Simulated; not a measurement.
# Sb2Mn2Eu, PBE +U: a self-consistent calculation at fixed positions

Program: an electronic-structure code (development build), plane waves with its own PAW datasets. The cell matches entry 1525185 of the Crystallography Open Database, at 1.040 times its volume per atom.

## Input

Lengths are in Å, energies in eV and positions fractional. Keys for the starting density, mixing and convergence are left out.

```yaml
crystal:
  lattice:
    - [4.63004289, 0.0, 0.0]
    - [-2.31502145, 4.00973872, 0.0]
    - [0.0, 0.0, 7.76064082]
  atoms:
    - { symbol: Sb, position: [0.3333, 0.6667, 0.26] }
    - { symbol: Sb, position: [0.6667, 0.3333, 0.74] }
    - { symbol: Mn, position: [0.3333, 0.6667, 0.62] }
    - { symbol: Mn, position: [0.6667, 0.3333, 0.38] }
    - { symbol: Eu, position: [0.0, 0.0, 0.0] }
kpoints:
  mp_grid: { grid: [5, 5, 3], shift: [0.0, 0.0, 0.0] }
magnetization:
  spin_polarized: true
scf:
  occupations: { method: gaussian, width: 0.0204 }
hamiltonian:
  pseudopotentials: { kind: paw }
  xc: pbe
  hubbard:
    projectors: all-electron-ortho-atomic
    sites:
      - { species: Eu, l: f, u_eff: 6.55 }
      - { species: Mn, l: d, u_eff: 6.69 }
basis:
  ecutwfc: 420
```

## Result

- Free energy: -29531.6929 eV per cell, -5906.3386 eV per atom (its zero depends on the PAW datasets)
- Energy extrapolated to zero smearing: -29531.6929 eV per cell
- Valence electrons: 77
- k-points at the start of the run: 38 (the crystal's symmetry wasn't imposed)
- Spin: collinear
- Total spin moment of the cell: about 7.0 μB

Electrons near each atom are the smooth valence density's integral over a sphere (radii in Å: Sb 1.40, Mn 1.40, Eu 1.40). The spheres may overlap, only waves up to 11 Å⁻¹ are summed, and the values aren't ionic charges. The spin moments are the program's own, from other spheres that don't overlap.

| Atom | Electrons | Spin moment, μB |
|---|---|---|
| Sb 1 | 13.31 | 0.00 |
| Sb 2 | 13.31 | -0.05 |
| Mn 3 | 13.82 | 4.62 |
| Mn 4 | 13.81 | -4.63 |
| Eu 5 | 14.82 | 6.96 |

Long-wave Fourier components of the smooth valence density, as its integral over the cell times exp(-iG·r), in electrons:

| h k l | d, Å | Re | Im |
|---|---|---|---|
| 0 0 1 | 7.761 | -6.80 | 0.00 |
| 0 1 0 | 4.010 | -10.8 | 0.00 |
| 1 -1 0 | 4.010 | -10.8 | 0.00 |
| 1 0 0 | 4.010 | -10.8 | 0.00 |
| 0 0 2 | 3.880 | -8.12 | 0.00 |
| 0 1 1 | 3.562 | 24.3 | 0.00 |
| 0 1 -1 | 3.562 | 15.6 | 0.00 |
| 1 -1 1 | 3.562 | 24.3 | 0.00 |
| 1 -1 -1 | 3.562 | 15.6 | 0.00 |
| 1 0 1 | 3.562 | 15.6 | 0.00 |
| 1 0 -1 | 3.562 | 24.3 | 0.00 |
| 0 1 2 | 2.788 | 32.0 | 0.00 |
| 0 1 -2 | 2.788 | 1.72 | 0.00 |
| 1 -1 2 | 2.788 | 32.0 | 0.00 |

This state isn't known to be the ground state.
